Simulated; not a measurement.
# CaCd2, PBE: a self-consistent calculation at fixed positions

Program: an electronic-structure code (development build), plane waves with its own PAW datasets. The cell is a crystal's, with a point defect. It was generated, and needn't be a real material.

## Input

Lengths are in Å, energies in eV and positions fractional. Keys for the starting density, mixing and convergence are left out.

```yaml
crystal:
  lattice:
    - [4.777016, -0.000121, -0.138011]
    - [-0.000121, 4.514234, -0.096282]
    - [-0.138011, -0.096282, 4.553291]
  atoms:
    - { symbol: Ca, position: [0.076454, 0.018461, 0.089221] }
    - { symbol: Cd, position: [0.543729, 0.065319, 0.411615] }
    - { symbol: Cd, position: [0.530645, 0.482238, 0.978514] }
kpoints:
  mp_grid: { grid: [4, 4, 4], shift: [0.5, 0.5, 0.5] }
magnetization:
  spin_polarized: false
scf:
  occupations: { method: fermi_dirac }
  lower_state_search: "off"
hamiltonian:
  pseudopotentials: { kind: paw }
  xc: pbe
basis:
  ecutwfc: 420
```

## Result

- Free energy: -18325.0499 eV per cell, -6108.3500 eV per atom (its zero depends on the PAW datasets)
- Energy extrapolated to zero smearing: -18325.0142 eV per cell
- Valence electrons: 50
- k-points at the start of the run: 32
- Spin: not polarised

Electrons near each atom are the smooth valence density's integral over a sphere (radii in Å: Ca 1.40, Cd 1.40). The spheres may overlap, only waves up to 11 Å⁻¹ are summed, and the values aren't ionic charges.

| Atom | Electrons |
|---|---|
| Ca 1 | 8.46 |
| Cd 2 | 18.81 |
| Cd 3 | 18.72 |

Long-wave Fourier components of the smooth valence density, as its integral over the cell times exp(-iG·r), in electrons:

| h k l | d, Å | Re | Im |
|---|---|---|---|
| 1 0 0 | 4.771 | -26.1 | 4.29 |
| 0 0 1 | 4.544 | 8.51 | -10.4 |
| 0 1 0 | 4.511 | 5.93 | -9.28 |
| 1 0 -1 | 3.392 | 2.06 | -5.59 |
| 1 -1 0 | 3.281 | 4.98 | -8.29 |
| 1 1 0 | 3.275 | 7.99 | 4.50 |
| 0 1 -1 | 3.272 | -16.8 | 14.6 |
| 1 0 1 | 3.197 | 2.38 | -0.26 |
| 0 1 1 | 3.136 | -22.5 | -9.07 |
| 1 1 -1 | 2.752 | 21.6 | -14.8 |
| 1 -1 -1 | 2.673 | 27.4 | -9.25 |
| 1 -1 1 | 2.648 | 24.5 | 1.75 |
| 1 1 1 | 2.571 | 25.7 | -5.33 |
| 2 0 0 | 2.385 | 22.4 | -13.7 |

This state isn't known to be the ground state.
